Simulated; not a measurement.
# LuS2Na, r2SCAN: a self-consistent calculation at fixed positions

Program: an electronic-structure code (development build), plane waves with its own PAW datasets. The cell is a slab in vacuum. It was generated, and needn't be a real material.

## Input

Lengths are in Å, energies in eV and positions fractional. Keys for the starting density, mixing and convergence are left out.

```yaml
crystal:
  lattice:
    - [7.074567, 0.0, 0.0]
    - [-1.109102, -3.803335, 0.0]
    - [0.0, 0.0, 12.212448]
  atoms:
    - { symbol: Lu, position: [0.903742, 0.341869, 0.221106] }
    - { symbol: S, position: [0.768393, 0.369237, 0.026513] }
    - { symbol: S, position: [0.164534, 0.988031, 0.148746] }
    - { symbol: Na, position: [0.495973, 0.656291, 0.108629] }
kpoints:
  mp_grid: { grid: [3, 5, 1], shift: [0.0, 0.0, 0.0] }
magnetization:
  spin_polarized: false
scf:
  occupations: { method: fermi_dirac, width: 0.0285 }
  lower_state_search: "off"
hamiltonian:
  pseudopotentials: { kind: paw }
  xc: r2scan
basis:
  ecutwfc: 500
```

## Result

- Free energy: -18046.3567 eV per cell, -4511.5892 eV per atom (its zero depends on the PAW datasets)
- Energy extrapolated to zero smearing: -18046.3531 eV per cell
- Valence electrons: 46
- k-points at the start of the run: 8
- Spin: not polarised

Electrons near each atom are the smooth valence density's integral over a sphere (radii in Å: Lu 1.40, S 1.32, Na 1.40). The spheres may overlap, only waves up to 11 Å⁻¹ are summed, and the values aren't ionic charges.

| Atom | Electrons |
|---|---|
| Lu 1 | 22.74 |
| S 2 | 5.16 |
| S 3 | 5.18 |
| Na 4 | 8.22 |

Long-wave Fourier components of the smooth valence density, as its integral over the cell times exp(-iG·r), in electrons:

| h k l | d, Å | Re | Im |
|---|---|---|---|
| 0 0 1 | 12.212 | 20.5 | -34.8 |
| 1 0 0 | 6.792 | 13.7 | 13.2 |
| 0 0 2 | 6.106 | -15.7 | -22.5 |
| 1 0 1 | 5.936 | 8.62 | -10.3 |
| 1 0 -1 | 5.936 | -10.1 | 19.6 |
| 1 0 2 | 4.541 | -15.4 | -6.50 |
| 1 0 -2 | 4.541 | -19.6 | -4.66 |
| 0 0 3 | 4.071 | -14.2 | 7.12 |
| 0 1 0 | 3.803 | -13.2 | -12.6 |
| 1 -1 0 | 3.803 | -15.2 | 7.76 |
| 0 1 1 | 3.631 | -17.3 | 9.47 |
| 0 1 -1 | 3.631 | 6.85 | -10.9 |
| 1 -1 1 | 3.631 | 5.73 | 16.0 |
| 1 -1 -1 | 3.631 | -9.92 | -11.9 |

This state isn't known to be the ground state.
